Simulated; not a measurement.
# Hg2O2Be2Li2P2, r2SCAN: a self-consistent calculation at fixed positions

Program: an electronic-structure code (development build), plane waves with its own PAW datasets. The cell is a stack of two films. It was generated, and needn't be a real material.

## Input

Lengths are in Å, energies in eV and positions fractional. Keys for the starting density, mixing and convergence are left out.

```yaml
crystal:
  lattice:
    - [5.832349, -0.193611, 0.054969]
    - [0.146688, -3.438848, 0.101313]
    - [0.069998, -0.217321, 7.590173]
  atoms:
    - { symbol: Hg, position: [0.673264, 0.935042, 0.069723] }
    - { symbol: Hg, position: [0.186745, 0.690401, 0.261534] }
    - { symbol: O, position: [0.883111, 0.45033, 0.186963] }
    - { symbol: O, position: [0.47315, 0.931349, 0.316381] }
    - { symbol: Be, position: [0.8394, 0.694547, 0.810248] }
    - { symbol: Be, position: [0.843896, 0.195252, 0.564254] }
    - { symbol: Li, position: [0.498126, 0.702151, 0.556975] }
    - { symbol: Li, position: [0.183094, 0.180983, 0.808593] }
    - { symbol: P, position: [0.058805, 0.7098, 0.554507] }
    - { symbol: P, position: [0.617495, 0.185363, 0.809528] }
kpoints:
  mp_grid: { grid: [3, 5, 3], shift: [0.0, 0.5, 0.5] }
magnetization:
  spin_polarized: false
scf:
  occupations: { method: fermi_dirac }
  lower_state_search: "off"
hamiltonian:
  pseudopotentials: { kind: paw }
  xc: r2scan
basis:
  ecutwfc: 500
```

## Result

- Free energy: -30904.2458 eV per cell, -3090.4246 eV per atom (its zero depends on the PAW datasets)
- Energy extrapolated to zero smearing: -30904.2444 eV per cell
- Valence electrons: 72
- k-points at the start of the run: 23
- Spin: not polarised

Electrons near each atom are the smooth valence density's integral over a sphere (radii in Å: Hg 1.40, O 0.95, Be 1.31, Li 1.40, P 1.39). The spheres may overlap, only waves up to 11 Å⁻¹ are summed, and the values aren't ionic charges.

| Atom | Electrons |
|---|---|
| Hg 1 | 18.93 |
| Hg 2 | 18.86 |
| O 3 | 5.57 |
| O 4 | 5.65 |
| Be 5 | 2.23 |
| Be 6 | 2.05 |
| Li 7 | 2.98 |
| Li 8 | 2.64 |
| P 9 | 4.91 |
| P 10 | 5.23 |

Long-wave Fourier components of the smooth valence density, as its integral over the cell times exp(-iG·r), in electrons:

| h k l | d, Å | Re | Im |
|---|---|---|---|
| 0 0 1 | 7.580 | 10.2 | -25.7 |
| 1 0 0 | 5.818 | -1.90 | 3.49 |
| 1 0 1 | 4.650 | -12.7 | 14.4 |
| 1 0 -1 | 4.582 | 1.97 | 18.7 |
| 0 0 2 | 3.790 | -12.1 | -8.89 |
| 0 1 0 | 3.428 | 7.96 | 19.1 |
| 1 0 2 | 3.198 | 5.43 | 16.0 |
| 0 1 1 | 3.192 | 25.6 | -0.83 |
| 1 0 -2 | 3.154 | -20.5 | 18.4 |
| 0 1 -1 | 3.058 | -7.13 | -2.64 |
| 1 1 0 | 3.055 | -6.69 | 10.8 |
| 2 0 0 | 2.909 | -9.09 | -15.9 |
| 1 1 1 | 2.893 | -4.35 | 6.19 |
| 1 -1 0 | 2.861 | -21.0 | 10.8 |

This state isn't known to be the ground state.
